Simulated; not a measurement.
# Ni2Na4O4, r2SCAN: a self-consistent calculation at fixed positions

Program: an electronic-structure code (development build), plane waves with its own PAW datasets. The cell is strained, with displaced atoms. It was generated, and needn't be a real material.

## Input

Lengths are in Å, energies in eV and positions fractional. Keys for the starting density, mixing and convergence are left out.

```yaml
crystal:
  lattice:
    - [2.879643, 0.02709, -0.014547]
    - [1.391117, -5.099941, -0.01889]
    - [0.042712, -0.018972, -8.219531]
  atoms:
    - { symbol: Ni, position: [0.136823, 0.770481, 0.001718] }
    - { symbol: Ni, position: [0.868297, 0.259285, 0.500107] }
    - { symbol: Na, position: [0.376383, 0.218885, 0.155251] }
    - { symbol: Na, position: [0.601804, 0.793148, 0.658887] }
    - { symbol: Na, position: [0.165037, 0.690255, 0.329625] }
    - { symbol: Na, position: [0.830937, 0.292553, 0.837172] }
    - { symbol: O, position: [0.483063, 0.027249, 0.415162] }
    - { symbol: O, position: [0.502289, 0.963507, 0.907786] }
    - { symbol: O, position: [0.290046, 0.42631, 0.596399] }
    - { symbol: O, position: [0.73293, 0.571604, 0.097588] }
kpoints:
  mp_grid: { grid: [6, 4, 3], shift: [0.0, 0.0, 0.5] }
magnetization:
  spin_polarized: false
scf:
  occupations: { method: fermi_dirac, width: 0.1057 }
  lower_state_search: "off"
hamiltonian:
  pseudopotentials: { kind: paw }
  xc: r2scan
basis:
  ecutwfc: 500
```

## Result

- Free energy: -19922.3502 eV per cell, -1992.2350 eV per atom (its zero depends on the PAW datasets)
- Energy extrapolated to zero smearing: -19922.3484 eV per cell
- Valence electrons: 96
- k-points at the start of the run: 38
- Spin: not polarised

Electrons near each atom are the smooth valence density's integral over a sphere (radii in Å: Ni 1.38, Na 1.40, O 0.95). The spheres may overlap, only waves up to 11 Å⁻¹ are summed, and the values aren't ionic charges.

| Atom | Electrons |
|---|---|
| Ni 1 | 18.34 |
| Ni 2 | 18.30 |
| Na 3 | 8.45 |
| Na 4 | 8.47 |
| Na 5 | 8.43 |
| Na 6 | 8.44 |
| O 7 | 5.64 |
| O 8 | 5.72 |
| O 9 | 5.71 |
| O 10 | 5.67 |

Long-wave Fourier components of the smooth valence density, as its integral over the cell times exp(-iG·r), in electrons:

| h k l | d, Å | Re | Im |
|---|---|---|---|
| 0 0 1 | 8.219 | 0.32 | -0.10 |
| 0 1 0 | 5.113 | 0.75 | -0.24 |
| 0 1 1 | 4.351 | 4.62 | 22.6 |
| 0 1 -1 | 4.332 | 0.79 | 19.7 |
| 0 0 2 | 4.110 | 25.5 | -1.57 |
| 0 1 2 | 3.211 | 3.30 | 8.84 |
| 0 1 -2 | 3.196 | 2.81 | -10.3 |
| 1 0 0 | 2.785 | 3.86 | -1.16 |
| 1 1 0 | 2.758 | 7.25 | -2.45 |
| 0 0 3 | 2.740 | -0.59 | 0.07 |
| 1 0 1 | 2.645 | -11.4 | -12.4 |
| 1 0 -1 | 2.631 | 12.5 | -9.68 |
| 1 1 1 | 2.623 | 12.2 | 8.73 |
| 1 1 -1 | 2.606 | -8.61 | 7.46 |

This state isn't known to be the ground state.
